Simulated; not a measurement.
# AgCrSe2, revPBE0: a self-consistent calculation at fixed positions

Program: an electronic-structure code (development build), plane waves with its own PAW datasets. The cell matches entry 9012117 of the Crystallography Open Database, at 0.996 times its volume per atom.

## Input

Lengths are in Å, energies in eV and positions fractional. Keys for the starting density, mixing and convergence are left out.

```yaml
crystal:
  lattice:
    - [1.83779709, 1.06104835, 7.05980898]
    - [-1.83779709, 1.06104835, 7.05980898]
    - [0.0, -2.12210668, 7.05980898]
  atoms:
    - { symbol: Ag, position: [0.1529, 0.1529, 0.1529], spin: 0.0 }
    - { symbol: Cr, position: [0.0, 0.0, 0.0], spin: 3.0 }
    - { symbol: Se, position: [0.2694, 0.2694, 0.2694], spin: 0.0 }
    - { symbol: Se, position: [0.7335, 0.7335, 0.7335], spin: 0.0 }
kpoints:
  mp_grid: { grid: [3, 3, 3], shift: [0, 0, 0] }
magnetization:
  spin_polarized: true
scf:
  occupations: { method: cold, width: 0.0295 }
hamiltonian:
  pseudopotentials: { kind: paw }
  xc: revpbe0
basis:
  ecutwfc: 420
```

## Result

The hybrid ran on the mesh above. Its free energy and density were then corrected to a 6×6×6 mesh, by adding the change that a revPBE run showed between the two meshes.

- Free energy: -21926.6467 eV per cell, -5481.6617 eV per atom (its zero depends on the PAW datasets)
- Valence electrons: 65
- k-points at the start of the run: 6
- Spin: collinear
- Total spin moment of the cell: about 3.0 μB

Electrons near each atom are the smooth valence density's integral over a sphere (radii in Å: Ag 1.40, Cr 1.40, Se 1.40). The spheres may overlap, only waves up to 11 Å⁻¹ are summed, and the values aren't ionic charges. The spin moments are the program's own, from other spheres that don't overlap.

| Atom | Electrons | Spin moment, μB |
|---|---|---|
| Ag 1 | 18.00 | -0.01 |
| Cr 2 | 13.25 | 3.00 |
| Se 3 | 15.22 | -0.13 |
| Se 4 | 15.20 | -0.10 |

Long-wave Fourier components of the smooth valence density, as its integral over the cell times exp(-iG·r), in electrons:

| h k l | d, Å | Re | Im |
|---|---|---|---|
| 1 1 1 | 7.060 | 5.72 | -4.72 |
| 2 2 2 | 3.530 | 3.74 | 7.97 |
| 0 0 1 | 3.148 | 14.6 | -10.7 |
| 1 0 0 | 3.148 | 14.6 | -10.7 |
| 0 1 0 | 3.148 | 14.6 | -10.7 |
| 1 0 1 | 3.048 | -16.5 | -11.6 |
| 1 1 0 | 3.048 | -16.5 | -11.6 |
| 0 1 1 | 3.048 | -16.5 | -11.6 |
| 1 1 2 | 2.728 | 18.1 | 6.94 |
| 2 1 1 | 2.728 | 18.1 | 6.94 |
| 1 2 1 | 2.728 | 18.1 | 6.94 |
| 2 1 2 | 2.545 | -1.05 | 11.5 |
| 1 2 2 | 2.545 | -1.05 | 11.5 |
| 2 2 1 | 2.545 | -1.05 | 11.5 |

This state isn't known to be the ground state.
